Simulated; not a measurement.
# Rh2EuB2, PBE +U: a self-consistent calculation at fixed positions

Program: an electronic-structure code (development build), plane waves with its own PAW datasets. The cell is a known structure type with other elements put in, then strained and with its atoms displaced. It was generated, and needn't be a real material.

## Input

Lengths are in Å, energies in eV and positions fractional. Keys for the starting density, mixing and convergence are left out.

```yaml
crystal:
  lattice:
    - [0.078138, 3.799524, 0.022211]
    - [3.831111, 0.078138, 0.002709]
    - [1.950732, 1.906918, -5.444709]
  atoms:
    - { symbol: Rh, position: [0.81111, 0.266796, 0.455646] }
    - { symbol: Rh, position: [0.238483, 0.742833, 0.526499] }
    - { symbol: Eu, position: [0.988329, 0.990954, 0.021757] }
    - { symbol: B, position: [0.326657, 0.306277, 0.365911] }
    - { symbol: B, position: [0.698253, 0.638004, 0.638176] }
kpoints:
  mp_grid: { grid: [5, 5, 4], shift: [0.5, 0.0, 0.0] }
magnetization:
  spin_polarized: true
scf:
  occupations: { method: fermi_dirac, width: 0.1451 }
hamiltonian:
  pseudopotentials: { kind: paw }
  xc: pbe
  hubbard:
    projectors: all-electron-ortho-atomic
    sites: [{ species: Eu, l: f, u_eff: 5.13 }]
basis:
  ecutwfc: 420
```

## Result

- Free energy: -21885.4696 eV per cell, -4377.0939 eV per atom (its zero depends on the PAW datasets)
- Energy extrapolated to zero smearing: -21885.4175 eV per cell
- Valence electrons: 57
- k-points at the start of the run: 51
- Spin: collinear
- Total spin moment of the cell: about 7.1 μB

Electrons near each atom are the smooth valence density's integral over a sphere (radii in Å: Rh 1.40, Eu 1.40, B 1.15). The spheres may overlap, only waves up to 11 Å⁻¹ are summed, and the values aren't ionic charges. The spin moments are the program's own, from other spheres that don't overlap.

| Atom | Electrons | Spin moment, μB |
|---|---|---|
| Rh 1 | 17.00 | -0.01 |
| Rh 2 | 16.92 | 0.00 |
| Eu 3 | 14.86 | 6.90 |
| B 4 | 3.37 | -0.01 |
| B 5 | 3.15 | -0.01 |

Eigenvalues of the Hubbard occupation matrices (spin up; spin down):

- Eu 3 4f: 0.99 0.99 0.99 0.99 0.99 0.99 0.99; 0.00 0.00 0.00 0.00 0.00 0.00 0.00

Long-wave Fourier components of the smooth valence density, as its integral over the cell times exp(-iG·r), in electrons:

| h k l | d, Å | Re | Im |
|---|---|---|---|
| 0 0 1 | 5.457 | -17.9 | -3.47 |
| 0 1 0 | 3.614 | 7.62 | 0.39 |
| 0 1 1 | 3.612 | 6.49 | -1.17 |
| 1 0 0 | 3.599 | 15.4 | 0.06 |
| 1 0 1 | 3.573 | 9.58 | -0.56 |
| 1 1 1 | 2.753 | -8.14 | 2.76 |
| 0 0 2 | 2.728 | 25.7 | -0.39 |
| 1 -1 0 | 2.643 | -7.83 | 1.95 |
| 1 0 -1 | 2.642 | 2.45 | 3.44 |
| 0 1 -1 | 2.639 | 16.1 | 1.57 |
| 0 1 2 | 2.636 | 17.2 | -1.02 |
| 1 0 2 | 2.612 | 6.44 | -1.75 |
| 1 1 0 | 2.467 | 23.4 | -2.21 |
| 1 1 2 | 2.449 | 24.0 | -2.54 |

This state isn't known to be the ground state.
